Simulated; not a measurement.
# BaZr2NiO5, PBE: a self-consistent calculation at fixed positions

Program: an electronic-structure code (development build), plane waves with its own PAW datasets. The cell is a known structure type with other elements put in, then strained and with its atoms displaced. It was generated, and needn't be a real material.

## Input

Lengths are in Å, energies in eV and positions fractional. Keys for the starting density, mixing and convergence are left out.

```yaml
crystal:
  lattice:
    - [0.097164, 5.430918, 0.057197]
    - [3.584323, 0.06376, -0.03817]
    - [1.897008, 2.692013, -5.345112]
  atoms:
    - { symbol: Ba, position: [0.494297, 0.49637, 0.001074] }
    - { symbol: Zr, position: [0.193627, 0.697993, 0.593933] }
    - { symbol: Zr, position: [0.788374, 0.288753, 0.410146] }
    - { symbol: Ni, position: [0.991404, 0.981992, 0.014423] }
    - { symbol: O, position: [0.385246, 0.13808, 0.710942] }
    - { symbol: O, position: [0.914642, 0.17402, 0.688538] }
    - { symbol: O, position: [0.62291, 0.852254, 0.301815] }
    - { symbol: O, position: [0.084778, 0.843531, 0.314601] }
    - { symbol: O, position: [0.992884, 0.492854, 0.005276] }
kpoints:
  mp_grid: { grid: [4, 5, 4], shift: [0.0, 0.0, 0.5] }
magnetization:
  spin_polarized: false
scf:
  occupations: { method: fermi_dirac }
  lower_state_search: "off"
hamiltonian:
  pseudopotentials: { kind: paw }
  xc: pbe
basis:
  ecutwfc: 420
```

## Result

- Free energy: -23002.2318 eV per cell, -2555.8035 eV per atom (its zero depends on the PAW datasets)
- Energy extrapolated to zero smearing: -23002.1580 eV per cell
- Valence electrons: 82
- k-points at the start of the run: 40
- Spin: not polarised

Electrons near each atom are the smooth valence density's integral over a sphere (radii in Å: Ba 1.40, Zr 1.40, Ni 1.38, O 0.95). The spheres may overlap, only waves up to 11 Å⁻¹ are summed, and the values aren't ionic charges.

| Atom | Electrons |
|---|---|
| Ba 1 | 7.55 |
| Zr 2 | 10.36 |
| Zr 3 | 10.41 |
| Ni 4 | 18.96 |
| O 5 | 5.74 |
| O 6 | 5.76 |
| O 7 | 5.76 |
| O 8 | 5.79 |
| O 9 | 5.92 |

Long-wave Fourier components of the smooth valence density, as its integral over the cell times exp(-iG·r), in electrons:

| h k l | d, Å | Re | Im |
|---|---|---|---|
| 0 0 1 | 5.353 | 5.83 | -1.33 |
| 1 0 0 | 4.883 | 21.5 | 1.38 |
| 1 0 1 | 4.800 | 20.4 | -1.03 |
| 0 1 1 | 3.419 | 12.8 | -0.33 |
| 0 1 0 | 3.375 | 12.4 | 1.05 |
| 1 1 1 | 3.040 | 2.88 | -0.15 |
| 1 0 -1 | 3.011 | 2.70 | 1.51 |
| 1 0 2 | 2.953 | 5.85 | -2.36 |
| 1 -1 0 | 2.941 | 1.39 | -0.98 |
| 2 0 1 | 2.714 | 13.7 | 2.51 |
| 0 0 2 | 2.676 | 10.9 | -2.06 |
| 1 1 2 | 2.651 | 19.4 | 0.48 |
| 1 1 0 | 2.636 | 18.6 | 2.33 |
| 1 -1 -1 | 2.610 | 19.0 | 1.18 |

This state isn't known to be the ground state.
